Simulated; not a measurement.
# Bi2F6, PBE: a self-consistent calculation at fixed positions

Program: an electronic-structure code (development build), plane waves with its own PAW datasets. The cell is disordered. It was generated, and needn't be a real material.

## Input

Lengths are in Å, energies in eV and positions fractional. Keys for the starting density, mixing and convergence are left out.

```yaml
crystal:
  lattice:
    - [4.966642, -0.244547, -0.120395]
    - [-0.109511, 5.493705, -0.526801]
    - [0.230243, 1.042245, 3.489689]
  atoms:
    - { symbol: Bi, position: [0.640711, 0.105983, 0.627612] }
    - { symbol: Bi, position: [0.958444, 0.749692, 0.222659] }
    - { symbol: F, position: [0.238457, 0.388089, 0.334692] }
    - { symbol: F, position: [0.906188, 0.329969, 0.054205] }
    - { symbol: F, position: [0.296107, 0.116001, 0.137732] }
    - { symbol: F, position: [0.524025, 0.541864, 0.534263] }
    - { symbol: F, position: [0.461932, 0.823905, 0.212139] }
    - { symbol: F, position: [0.138955, 0.109495, 0.690176] }
kpoints:
  mp_grid: { grid: [4, 4, 5], shift: [0.5, 0.5, 0.5] }
magnetization:
  spin_polarized: false
scf:
  occupations: { method: fermi_dirac }
  lower_state_search: "off"
hamiltonian:
  pseudopotentials: { kind: paw }
  xc: pbe
basis:
  ecutwfc: 420
```

## Result

- Free energy: -29630.8318 eV per cell, -3703.8540 eV per atom (its zero depends on the PAW datasets)
- Energy extrapolated to zero smearing: -29630.7665 eV per cell
- Valence electrons: 72
- k-points at the start of the run: 40
- Spin: not polarised

Electrons near each atom are the smooth valence density's integral over a sphere (radii in Å: Bi 1.40, F 0.96). The spheres may overlap, only waves up to 11 Å⁻¹ are summed, and the values aren't ionic charges.

| Atom | Electrons |
|---|---|
| Bi 1 | 12.50 |
| Bi 2 | 12.54 |
| F 3 | 6.63 |
| F 4 | 6.66 |
| F 5 | 6.72 |
| F 6 | 6.65 |
| F 7 | 6.73 |
| F 8 | 6.71 |

Long-wave Fourier components of the smooth valence density, as its integral over the cell times exp(-iG·r), in electrons:

| h k l | d, Å | Re | Im |
|---|---|---|---|
| 0 1 0 | 5.403 | 7.54 | -6.38 |
| 1 0 0 | 4.959 | -0.69 | -2.80 |
| 1 -1 0 | 3.794 | 2.03 | -0.84 |
| 0 0 1 | 3.579 | -4.86 | -12.8 |
| 1 1 0 | 3.528 | -6.94 | -0.81 |
| 0 1 1 | 3.292 | 14.4 | 7.53 |
| 1 0 1 | 2.958 | 2.87 | -5.42 |
| 1 0 -1 | 2.849 | 17.3 | 2.83 |
| 1 -1 -1 | 2.753 | -4.59 | -4.07 |
| 0 1 -1 | 2.748 | -8.24 | -5.33 |
| 1 1 1 | 2.733 | -4.29 | 0.73 |
| 0 2 0 | 2.702 | -4.13 | -5.89 |
| 2 0 0 | 2.480 | 5.36 | -0.56 |
| 1 -1 1 | 2.475 | -8.66 | -3.87 |

This state isn't known to be the ground state.
